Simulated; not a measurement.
# HCo, a composed functional: a self-consistent calculation at fixed positions

Program: an electronic-structure code (development build), plane waves with its own PAW datasets. The cell is a known structure type with other elements put in, then strained and with its atoms displaced. It was generated, and needn't be a real material.

## Input

Lengths are in Å, energies in eV and positions fractional. Keys for the starting density, mixing and convergence are left out.

```yaml
crystal:
  lattice:
    - [2.513665, 0.017571, -0.017422]
    - [0.017571, 2.519175, -0.018552]
    - [-0.017422, -0.018552, 2.427534]
  atoms:
    - { symbol: H, position: [0.988624, 0.988523, 0.045098] }
    - { symbol: Co, position: [0.481397, 0.535902, 0.468645] }
kpoints:
  mp_grid: { grid: [7, 7, 7], shift: [0.0, 0.5, 0.0] }
magnetization:
  spin_polarized: false
scf:
  occupations: { method: fermi_dirac }
  lower_state_search: "off"
hamiltonian:
  pseudopotentials: { kind: paw }
  xc: { exchange: { slater: 0.89, rpbe: 0.11 }, correlation: pbe }
basis:
  ecutwfc: 420
```

## Result

- Free energy: -5058.6067 eV per cell, -2529.3034 eV per atom (its zero depends on the PAW datasets)
- Energy extrapolated to zero smearing: -5058.5526 eV per cell
- Valence electrons: 18
- k-points at the start of the run: 172
- Spin: not polarised

Electrons near each atom are the smooth valence density's integral over a sphere (radii in Å: H 0.66, Co 1.39). The spheres may overlap, only waves up to 11 Å⁻¹ are summed, and the values aren't ionic charges.

| Atom | Electrons |
|---|---|
| H 1 | 0.51 |
| Co 2 | 16.76 |

Long-wave Fourier components of the smooth valence density, as its integral over the cell times exp(-iG·r), in electrons:

| h k l | d, Å | Re | Im |
|---|---|---|---|
| 0 1 0 | 2.519 | -10.6 | 2.59 |
| 1 0 0 | 2.513 | -10.8 | -1.29 |
| 0 0 1 | 2.427 | -10.4 | -2.31 |
| 1 1 0 | 1.792 | 8.82 | -0.90 |
| 1 -1 0 | 1.767 | 8.25 | 2.85 |
| 0 1 -1 | 1.761 | 7.94 | -3.38 |
| 1 0 -1 | 1.758 | 8.65 | -0.59 |
| 0 1 1 | 1.735 | 8.57 | -0.29 |
| 1 0 1 | 1.734 | 8.16 | 2.51 |
| 1 1 -1 | 1.456 | -6.36 | 2.12 |
| 1 -1 1 | 1.429 | -5.57 | -3.46 |
| 1 -1 -1 | 1.428 | -6.43 | -0.92 |
| 1 1 1 | 1.427 | -6.47 | -0.61 |
| 0 2 0 | 1.259 | 5.06 | -2.38 |

This state isn't known to be the ground state.
